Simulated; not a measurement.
# Br8Li6Co, r2SCAN: a self-consistent calculation at fixed positions

Program: an electronic-structure code (development build), plane waves with its own PAW datasets. The cell is a known structure type with other elements put in, then strained and with its atoms displaced. It was generated, and needn't be a real material.

## Input

Lengths are in Å, energies in eV and positions fractional. Keys for the starting density, mixing and convergence are left out.

```yaml
crystal:
  lattice:
    - [0.014678, 5.468504, 5.49146]
    - [5.49629, -0.045312, 5.55145]
    - [5.432584, 5.464787, 0.018395]
  atoms:
    - { symbol: Br, position: [0.775649, 0.237322, 0.229749] }
    - { symbol: Br, position: [0.254579, 0.741479, 0.236605] }
    - { symbol: Br, position: [0.224488, 0.778042, 0.759977] }
    - { symbol: Br, position: [0.764666, 0.268654, 0.755891] }
    - { symbol: Br, position: [0.239324, 0.230689, 0.746373] }
    - { symbol: Br, position: [0.764664, 0.741162, 0.254469] }
    - { symbol: Br, position: [0.249353, 0.229033, 0.258756] }
    - { symbol: Br, position: [0.760482, 0.745174, 0.75699] }
    - { symbol: Li, position: [0.497103, 0.997767, 0.97361] }
    - { symbol: Li, position: [0.476021, 0.992081, 0.51003] }
    - { symbol: Li, position: [0.014282, 0.504793, 0.479554] }
    - { symbol: Li, position: [0.971569, 0.484325, 0.010386] }
    - { symbol: Li, position: [0.523837, 0.496485, 0.973692] }
    - { symbol: Li, position: [0.994102, 0.000692, 0.499463] }
    - { symbol: Co, position: [0.001981, 0.005094, 0.994227] }
kpoints:
  mp_grid: { grid: [3, 3, 3], shift: [0.5, 0.5, 0.0] }
magnetization:
  spin_polarized: false
scf:
  occupations: { method: fermi_dirac, width: 0.0474 }
  lower_state_search: "off"
hamiltonian:
  pseudopotentials: { kind: paw }
  xc: r2scan
basis:
  ecutwfc: 500
```

## Result

- Free energy: -28726.0588 eV per cell, -1915.0706 eV per atom (its zero depends on the PAW datasets)
- Energy extrapolated to zero smearing: -28726.0275 eV per cell
- Valence electrons: 91
- k-points at the start of the run: 14
- Spin: not polarised

Electrons near each atom are the smooth valence density's integral over a sphere (radii in Å: Br 1.40, Li 1.40, Co 1.39). The spheres may overlap, only waves up to 11 Å⁻¹ are summed, and the values aren't ionic charges.

| Atom | Electrons |
|---|---|
| Br 1 | 6.15 |
| Br 2 | 6.12 |
| Br 3 | 6.15 |
| Br 4 | 6.15 |
| Br 5 | 6.16 |
| Br 6 | 6.11 |
| Br 7 | 6.16 |
| Br 8 | 6.18 |
| Li 9 | 2.49 |
| Li 10 | 2.58 |
| Li 11 | 2.60 |
| Li 12 | 2.61 |
| Li 13 | 2.59 |
| Li 14 | 2.53 |
| Co 15 | 16.15 |

Long-wave Fourier components of the smooth valence density, as its integral over the cell times exp(-iG·r), in electrons:

| h k l | d, Å | Re | Im |
|---|---|---|---|
| 0 1 0 | 6.400 | 17.1 | -0.51 |
| 1 1 1 | 6.330 | 19.1 | -0.75 |
| 1 0 0 | 6.308 | 19.2 | 0.00 |
| 0 0 1 | 6.301 | 17.0 | 1.03 |
| 1 1 0 | 5.512 | 10.6 | -4.77 |
| 1 0 1 | 5.489 | 10.5 | 1.65 |
| 0 1 1 | 5.457 | 10.6 | 0.90 |
| 1 2 1 | 3.906 | 9.81 | -1.05 |
| 0 1 -1 | 3.904 | 9.78 | -1.74 |
| 1 -1 0 | 3.887 | 10.2 | -2.24 |
| 2 1 1 | 3.875 | 10.4 | -1.15 |
| 1 1 2 | 3.853 | 10.2 | -0.20 |
| 1 0 -1 | 3.850 | 10.2 | 1.45 |
| 1 2 0 | 3.342 | 10.3 | -1.13 |

This state isn't known to be the ground state.
